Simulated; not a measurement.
# Sc2N2, HSE06: a self-consistent calculation at fixed positions

Program: an electronic-structure code (development build), plane waves with its own PAW datasets. The cell is strained, with displaced atoms. It was generated, and needn't be a real material.

## Input

Lengths are in Å, energies in eV and positions fractional. Keys for the starting density, mixing and convergence are left out.

```yaml
crystal:
  lattice:
    - [-2.249333, 4.518635, 2.250146]
    - [2.244548, 0.000995, 2.243372]
    - [2.243398, 2.255278, 0.002144]
  atoms:
    - { symbol: Sc, position: [0.976433, 0.035249, 0.064679] }
    - { symbol: Sc, position: [0.471309, 0.456755, 0.99069] }
    - { symbol: "N", position: [0.252185, 0.695272, 0.494975] }
    - { symbol: "N", position: [0.746947, 0.325656, 0.448868] }
kpoints:
  mp_grid: { grid: [2, 5, 5], shift: [0, 0, 0] }
magnetization:
  spin_polarized: false
scf:
  occupations: { method: fermi_dirac }
hamiltonian:
  pseudopotentials: { kind: paw }
  xc: hse06
basis:
  ecutwfc: 420
```

## Result

The hybrid ran on the mesh above. Its free energy and density were then corrected to a 4×7×7 mesh, by adding the change that a PBE run showed between the two meshes.

- Free energy: -5047.2448 eV per cell, -1261.8112 eV per atom (its zero depends on the PAW datasets)
- Valence electrons: 32
- k-points at the start of the run: 26
- Spin: not polarised

Electrons near each atom are the smooth valence density's integral over a sphere (radii in Å: Sc 1.40, N 1.02). The spheres may overlap, only waves up to 11 Å⁻¹ are summed, and the values aren't ionic charges.

| Atom | Electrons |
|---|---|
| Sc 1 | 10.06 |
| Sc 2 | 10.02 |
| N 3 | 5.01 |
| N 4 | 5.00 |

Long-wave Fourier components of the smooth valence density, as the integral over the cell of the density times exp(-iG·r), in electrons:

| h k l | d, Å | Re | Im |
|---|---|---|---|
| 1 0 0 | 5.201 | -0.10 | -0.27 |
| 1 0 1 | 2.716 | 1.05 | -2.66 |
| 0 1 1 | 2.708 | 0.93 | -5.08 |
| 0 1 0 | 2.706 | -2.55 | -2.64 |
| 2 0 0 | 2.601 | 4.28 | 3.56 |
| 1 1 1 | 2.597 | 3.78 | -0.54 |
| 1 -1 0 | 2.595 | 5.04 | 1.11 |
| 0 0 1 | 2.594 | 4.58 | -2.95 |
| 2 0 1 | 2.257 | 14.1 | 2.31 |
| 1 -1 -1 | 2.245 | 12.9 | 2.02 |
| 1 1 0 | 2.244 | 13.7 | 1.39 |
| 2 1 1 | 2.067 | -0.27 | -4.24 |
| 2 -1 0 | 2.066 | 1.34 | 1.87 |
| 1 0 -1 | 2.060 | -1.16 | 1.82 |

This state isn't known to be the ground state.
